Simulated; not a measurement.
# YPt, a composed functional: a self-consistent calculation at fixed positions

Program: an electronic-structure code (development build), plane waves with its own PAW datasets. The cell is a known structure type with other elements put in, then strained and with its atoms displaced. It was generated, and needn't be a real material.

## Input

Lengths are in Å, energies in eV and positions fractional. Keys for the starting density, mixing and convergence are left out.

```yaml
crystal:
  lattice:
    - [0.01826, 2.676294, 2.653113]
    - [2.66311, 0.013619, 2.657754]
    - [2.64822, 2.666045, 0.02851]
  atoms:
    - { symbol: "Y", position: [0.004232, 0.010073, 0.987945] }
    - { symbol: Pt, position: [0.467703, 0.517377, 0.490036] }
kpoints:
  mp_grid: { grid: [6, 6, 6], shift: [0.5, 0.5, 0.0] }
magnetization:
  spin_polarized: false
scf:
  occupations: { method: fermi_dirac, width: 0.0296 }
  lower_state_search: "off"
hamiltonian:
  pseudopotentials: { kind: paw }
  xc: { exchange: slater, correlation: pbe }
basis:
  ecutwfc: 420
```

## Result

- Free energy: -15857.0605 eV per cell, -7928.5303 eV per atom (its zero depends on the PAW datasets)
- Energy extrapolated to zero smearing: -15857.0575 eV per cell
- Valence electrons: 29
- k-points at the start of the run: 108
- Spin: not polarised

Electrons near each atom are the smooth valence density's integral over a sphere (radii in Å: Y 1.40, Pt 1.40). The spheres may overlap, only waves up to 11 Å⁻¹ are summed, and the values aren't ionic charges.

| Atom | Electrons |
|---|---|
| Y 1 | 9.42 |
| Pt 2 | 17.33 |

Long-wave Fourier components of the smooth valence density, as its integral over the cell times exp(-iG·r), in electrons:

| h k l | d, Å | Re | Im |
|---|---|---|---|
| 1 1 1 | 3.084 | -5.55 | -1.83 |
| 0 1 0 | 3.063 | -5.61 | 0.87 |
| 1 0 0 | 3.056 | -5.42 | -2.39 |
| 0 0 1 | 3.040 | -5.63 | -0.28 |
| 1 0 1 | 2.664 | 13.8 | 2.75 |
| 0 1 1 | 2.646 | 14.0 | -0.39 |
| 1 1 0 | 2.641 | 13.9 | 0.50 |
| 2 1 1 | 1.884 | 7.78 | 1.91 |
| 1 2 1 | 1.881 | 8.10 | 0.08 |
| 1 1 2 | 1.879 | 7.96 | 1.38 |
| 1 -1 0 | 1.877 | 7.80 | 1.83 |
| 0 1 -1 | 1.867 | 7.89 | -1.29 |
| 1 0 -1 | 1.858 | 7.84 | 0.54 |
| 2 1 2 | 1.611 | -2.05 | -1.58 |

This state isn't known to be the ground state.
